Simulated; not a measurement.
# OC4NSH7, a composed functional: a self-consistent calculation at fixed positions

Program: an electronic-structure code (development build), plane waves with its own PAW datasets. The system is an isolated atom, molecule or cluster in a periodic box.

## Input

Lengths are in Å, energies in eV and positions fractional. Keys for the starting density, mixing and convergence are left out.

```yaml
crystal:
  lattice:
    - [14.801296, 0.0, 0.0]
    - [0.0, 15.067723, 0.0]
    - [0.0, 0.0, 18.894898]
  atoms:
    - { symbol: O, position: [0.600221805, 0.544814473, 0.317035146] }
    - { symbol: C, position: [0.58201091, 0.51697465, 0.388346011] }
    - { symbol: C, position: [0.552104909, 0.439626922, 0.399984336] }
    - { symbol: "N", position: [0.533633938, 0.411950347, 0.473473576] }
    - { symbol: C, position: [0.467031724, 0.446330291, 0.506687891] }
    - { symbol: S, position: [0.448661719, 0.413265228, 0.597434159] }
    - { symbol: C, position: [0.438518109, 0.521493435, 0.633484567] }
    - { symbol: H, position: [0.585524265, 0.60729065, 0.313165787] }
    - { symbol: H, position: [0.592580629, 0.566013137, 0.428854224] }
    - { symbol: H, position: [0.545842654, 0.39270935, 0.358791269] }
    - { symbol: H, position: [0.42963749, 0.49692845, 0.482233972] }
    - { symbol: H, position: [0.399778195, 0.563087044, 0.601133253] }
    - { symbol: H, position: [0.407982524, 0.51885229, 0.686834213] }
    - { symbol: H, position: [0.503339523, 0.550333708, 0.640327907] }
kpoints:
  mp_grid: { grid: [1, 1, 1], shift: [0.0, 0.0, 0.0] }
magnetization:
  spin_polarized: false
scf:
  occupations: { method: fermi_dirac }
  lower_state_search: "off"
hamiltonian:
  pseudopotentials: { kind: paw }
  xc: { exchange: rpbe, correlation: lda }
basis:
  ecutwfc: 420
```

## Result

- Free energy: -3036.5186 eV per cell, -216.8942 eV per atom (its zero depends on the PAW datasets)
- Energy extrapolated to zero smearing: -3036.5186 eV per cell
- Valence electrons: 40
- k-points at the start of the run: 1
- Spin: not polarised

Electrons near each atom are the smooth valence density's integral over a sphere (radii in Å: O 0.95, C 1.06, N 1.02, S 1.32, H 0.66). The spheres may overlap, only waves up to 11 Å⁻¹ are summed, and the values aren't ionic charges.

| Atom | Electrons |
|---|---|
| O 1 | 5.93 |
| C 2 | 4.87 |
| C 3 | 4.86 |
| N 4 | 5.38 |
| C 5 | 4.73 |
| S 6 | 5.72 |
| C 7 | 4.62 |
| H 8 | 1.06 |
| H 9 | 0.91 |
| H 10 | 0.92 |
| H 11 | 0.94 |
| H 12 | 0.95 |
| H 13 | 0.87 |
| H 14 | 0.93 |

Long-wave Fourier components of the smooth valence density, as its integral over the cell times exp(-iG·r), in electrons:

| h k l | d, Å | Re | Im |
|---|---|---|---|
| 0 0 1 | 18.895 | -29.6 | -4.61 |
| 0 1 0 | 15.068 | -36.1 | -4.82 |
| 1 0 0 | 14.801 | -35.6 | 3.50 |
| 0 1 1 | 11.781 | 28.1 | 9.86 |
| 0 1 -1 | 11.781 | 25.0 | 1.14 |
| 1 0 1 | 11.652 | 35.8 | 1.99 |
| 1 0 -1 | 11.652 | 17.6 | -4.95 |
| 1 1 0 | 10.559 | 31.0 | 1.67 |
| 1 -1 0 | 10.559 | 33.3 | -8.18 |
| 0 0 2 | 9.447 | 7.81 | 3.88 |
| 1 1 1 | 9.217 | -33.0 | -6.65 |
| 1 1 -1 | 9.217 | -13.9 | -1.36 |
| 1 -1 1 | 9.217 | -31.7 | 2.82 |
| 1 -1 -1 | 9.217 | -17.2 | 10.7 |

This state isn't known to be the ground state.
